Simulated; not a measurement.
# Hg3Sm, a composed functional: a self-consistent calculation at fixed positions

Program: an electronic-structure code (development build), plane waves with its own PAW datasets. The cell is a known structure type with other elements put in, at an estimated volume. It was generated, and needn't be a real material.

## Input

Lengths are in Å, energies in eV and positions fractional. Keys for the starting density, mixing and convergence are left out.

```yaml
crystal:
  lattice:
    - [4.653704, 0.0, 0.0]
    - [0.0, 4.653704, 0.0]
    - [0.0, 0.0, 4.653704]
  atoms:
    - { symbol: Hg, position: [0.0, 0.5, 0.5] }
    - { symbol: Hg, position: [0.5, 0.0, 0.5] }
    - { symbol: Hg, position: [0.5, 0.5, 0.0] }
    - { symbol: Sm, position: [0.0, 0.0, 0.0] }
kpoints:
  mp_grid: { grid: [4, 4, 4], shift: [0.5, 0.5, 0.5] }
magnetization:
  spin_polarized: false
scf:
  occupations: { method: cold, width: 0.2048 }
  lower_state_search: "off"
hamiltonian:
  pseudopotentials: { kind: paw }
  xc:
    exchange: { pbe: { weight: 1.0, kappa: 0.955, mu: 0.1149 } }
    correlation: pbe
basis:
  ecutwfc: 420
```

## Result

- Free energy: -49035.6636 eV per cell, -12258.9159 eV per atom (its zero depends on the PAW datasets)
- Energy extrapolated to zero smearing: -49035.5341 eV per cell
- Valence electrons: 76
- k-points at the start of the run: 4
- Spin: not polarised

Electrons near each atom are the smooth valence density's integral over a sphere (radii in Å: Hg 1.40, Sm 1.40). The spheres may overlap, only waves up to 11 Å⁻¹ are summed, and the values aren't ionic charges.

| Atom | Electrons |
|---|---|
| Hg 1 | 18.56 |
| Hg 2 | 18.56 |
| Hg 3 | 18.56 |
| Sm 4 | 13.62 |

Long-wave Fourier components of the smooth valence density, as its integral over the cell times exp(-iG·r), in electrons:

| h k l | d, Å | Re | Im |
|---|---|---|---|
| 0 0 1 | 4.654 | -4.35 | 0.00 |
| 0 1 0 | 4.654 | -4.35 | 0.00 |
| 1 0 0 | 4.654 | -4.35 | 0.00 |
| 0 1 1 | 3.291 | -4.06 | 0.00 |
| 0 1 -1 | 3.291 | -4.06 | 0.00 |
| 1 0 1 | 3.291 | -4.06 | 0.00 |
| 1 0 -1 | 3.291 | -4.06 | 0.00 |
| 1 1 0 | 3.291 | -4.06 | 0.00 |
| 1 -1 0 | 3.291 | -4.06 | 0.00 |
| 1 1 1 | 2.687 | 41.5 | 0.00 |
| 1 1 -1 | 2.687 | 41.5 | 0.00 |
| 1 -1 1 | 2.687 | 41.5 | 0.00 |
| 1 -1 -1 | 2.687 | 41.5 | 0.00 |
| 0 0 2 | 2.327 | 35.3 | 0.00 |

This state isn't known to be the ground state.
